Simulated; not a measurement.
# Sn2Cd2S7Li4, a composed functional: a self-consistent calculation at fixed positions

Program: an electronic-structure code (development build), plane waves with its own PAW datasets. The cell is a crystal's, with a point defect. It was generated, and needn't be a real material.

## Input

Lengths are in Å, energies in eV and positions fractional. Keys for the starting density, mixing and convergence are left out.

```yaml
crystal:
  lattice:
    - [7.759107, 0.076186, 0.045059]
    - [0.066733, 6.906145, 0.046312]
    - [0.036751, 0.043123, 6.345091]
  atoms:
    - { symbol: Sn, position: [0.525875, 0.206132, 0.787693] }
    - { symbol: Sn, position: [0.01951, 0.821688, 0.261455] }
    - { symbol: Cd, position: [0.488162, 0.840404, 0.27888] }
    - { symbol: Cd, position: [0.988956, 0.189555, 0.820246] }
    - { symbol: S, position: [0.502077, 0.179811, 0.217692] }
    - { symbol: S, position: [0.997734, 0.84073, 0.689713] }
    - { symbol: S, position: [0.973641, 0.138509, 0.140212] }
    - { symbol: S, position: [0.223043, 0.350462, 0.687026] }
    - { symbol: S, position: [0.27365, 0.647965, 0.209737] }
    - { symbol: S, position: [0.786867, 0.324872, 0.719555] }
    - { symbol: S, position: [0.738792, 0.667431, 0.190829] }
    - { symbol: Li, position: [0.283422, 0.346459, 0.247552] }
    - { symbol: Li, position: [0.236046, 0.685173, 0.814709] }
    - { symbol: Li, position: [0.737752, 0.304893, 0.286866] }
    - { symbol: Li, position: [0.776785, 0.677403, 0.774357] }
kpoints:
  mp_grid: { grid: [3, 3, 3], shift: [0.5, 0.5, 0.0] }
magnetization:
  spin_polarized: false
scf:
  occupations: { method: gaussian, width: 0.019 }
  lower_state_search: "off"
hamiltonian:
  pseudopotentials: { kind: paw }
  xc: { exchange: b88, correlation: none }
basis:
  ecutwfc: 420
```

## Result

- Free energy: -35381.5958 eV per cell, -2358.7731 eV per atom (its zero depends on the PAW datasets)
- Energy extrapolated to zero smearing: -35381.5958 eV per cell
- Valence electrons: 122
- k-points at the start of the run: 14
- Spin: not polarised

Electrons near each atom are the smooth valence density's integral over a sphere (radii in Å: Sn 1.40, Cd 1.40, S 1.32, Li 1.40). The spheres may overlap, only waves up to 11 Å⁻¹ are summed, and the values aren't ionic charges.

| Atom | Electrons |
|---|---|
| Sn 1 | 12.30 |
| Sn 2 | 12.33 |
| Cd 3 | 19.06 |
| Cd 4 | 19.85 |
| S 5 | 5.50 |
| S 6 | 5.38 |
| S 7 | 5.77 |
| S 8 | 5.41 |
| S 9 | 5.63 |
| S 10 | 6.19 |
| S 11 | 5.40 |
| Li 12 | 3.33 |
| Li 13 | 2.79 |
| Li 14 | 3.09 |
| Li 15 | 2.88 |

Long-wave Fourier components of the smooth valence density, as its integral over the cell times exp(-iG·r), in electrons:

| h k l | d, Å | Re | Im |
|---|---|---|---|
| 1 0 0 | 7.758 | 6.22 | 1.45 |
| 0 1 0 | 6.905 | 18.1 | -6.96 |
| 0 0 1 | 6.344 | 9.65 | -5.83 |
| 1 1 0 | 5.208 | 7.98 | -4.29 |
| 1 -1 0 | 5.109 | -4.03 | 7.87 |
| 1 0 1 | 4.939 | 1.30 | 21.6 |
| 1 0 -1 | 4.884 | 11.6 | -17.6 |
| 0 1 1 | 4.703 | 45.8 | -16.9 |
| 0 1 -1 | 4.641 | -41.0 | -4.17 |
| 1 1 1 | 4.061 | 2.28 | 2.61 |
| 1 1 -1 | 3.991 | 7.22 | -10.6 |
| 1 -1 -1 | 3.984 | 2.31 | -1.41 |
| 1 -1 1 | 3.974 | 3.35 | 11.0 |
| 2 0 0 | 3.879 | 37.7 | 2.07 |

This state isn't known to be the ground state.
